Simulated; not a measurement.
# Pd2Cl4, PBE +U: a self-consistent calculation at fixed positions

Program: an electronic-structure code (development build), plane waves with its own PAW datasets. The cell is a known structure type with other elements put in, at an estimated volume. It was generated, and needn't be a real material.

## Input

Lengths are in Å, energies in eV and positions fractional. Keys for the starting density, mixing and convergence are left out.

```yaml
crystal:
  lattice:
    - [6.12390343, 0.0, 0.0]
    - [0.0, 6.12390343, 0.0]
    - [0.0, 0.0, 4.02555819]
  atoms:
    - { symbol: Pd, position: [0.0, 0.0, 0.0], spin: 2.0 }
    - { symbol: Pd, position: [0.5, 0.5, 0.5], spin: -2.0 }
    - { symbol: Cl, position: [0.304, 0.304, 0.0] }
    - { symbol: Cl, position: [0.696, 0.696, 0.0] }
    - { symbol: Cl, position: [0.804, 0.196, 0.5] }
    - { symbol: Cl, position: [0.196, 0.804, 0.5] }
kpoints:
  mp_grid: { grid: [3, 3, 5], shift: [0.0, 0.0, 0.0] }
magnetization:
  spin_polarized: true
scf:
  occupations: { method: fermi_dirac, width: 0.0673 }
hamiltonian:
  pseudopotentials: { kind: paw }
  xc: pbe
  hubbard:
    projectors: all-electron-ortho-atomic
    sites: [{ species: Pd, l: d, u_eff: 2.69 }]
basis:
  ecutwfc: 420
```

## Result

- Free energy: -18263.7270 eV per cell, -3043.9545 eV per atom (its zero depends on the PAW datasets)
- Energy extrapolated to zero smearing: -18263.7250 eV per cell
- Valence electrons: 64
- k-points at the start of the run: 12
- Spin: collinear
- Total spin moment of the cell: about 0.0 μB

Electrons near each atom are the smooth valence density's integral over a sphere (radii in Å: Pd 1.40, Cl 1.28). The spheres may overlap, only waves up to 11 Å⁻¹ are summed, and the values aren't ionic charges. The spin moments are the program's own, from other spheres that don't overlap.

| Atom | Electrons | Spin moment, μB |
|---|---|---|
| Pd 1 | 16.82 | 1.06 |
| Pd 2 | 16.82 | -1.06 |
| Cl 3 | 6.12 | -0.10 |
| Cl 4 | 6.12 | -0.10 |
| Cl 5 | 6.12 | 0.10 |
| Cl 6 | 6.12 | 0.10 |

Long-wave Fourier components of the smooth valence density, as its integral over the cell times exp(-iG·r), in electrons:

| h k l | d, Å | Re | Im |
|---|---|---|---|
| 1 1 0 | 4.330 | 30.5 | 0.00 |
| 1 -1 0 | 4.330 | 30.5 | 0.00 |
| 0 1 1 | 3.364 | 19.6 | 0.00 |
| 0 1 -1 | 3.364 | 19.6 | 0.00 |
| 1 0 1 | 3.364 | 19.6 | 0.00 |
| 1 0 -1 | 3.364 | 19.6 | 0.00 |
| 0 2 0 | 3.062 | 12.4 | 0.00 |
| 2 0 0 | 3.062 | 12.4 | 0.00 |
| 1 1 1 | 2.948 | -12.0 | 0.00 |
| 1 1 -1 | 2.948 | -12.0 | 0.00 |
| 1 -1 1 | 2.948 | 12.0 | 0.00 |
| 1 -1 -1 | 2.948 | 12.0 | 0.00 |
| 1 2 0 | 2.739 | 7.16 | 0.00 |
| 1 -2 0 | 2.739 | -7.16 | 0.00 |

This state isn't known to be the ground state.
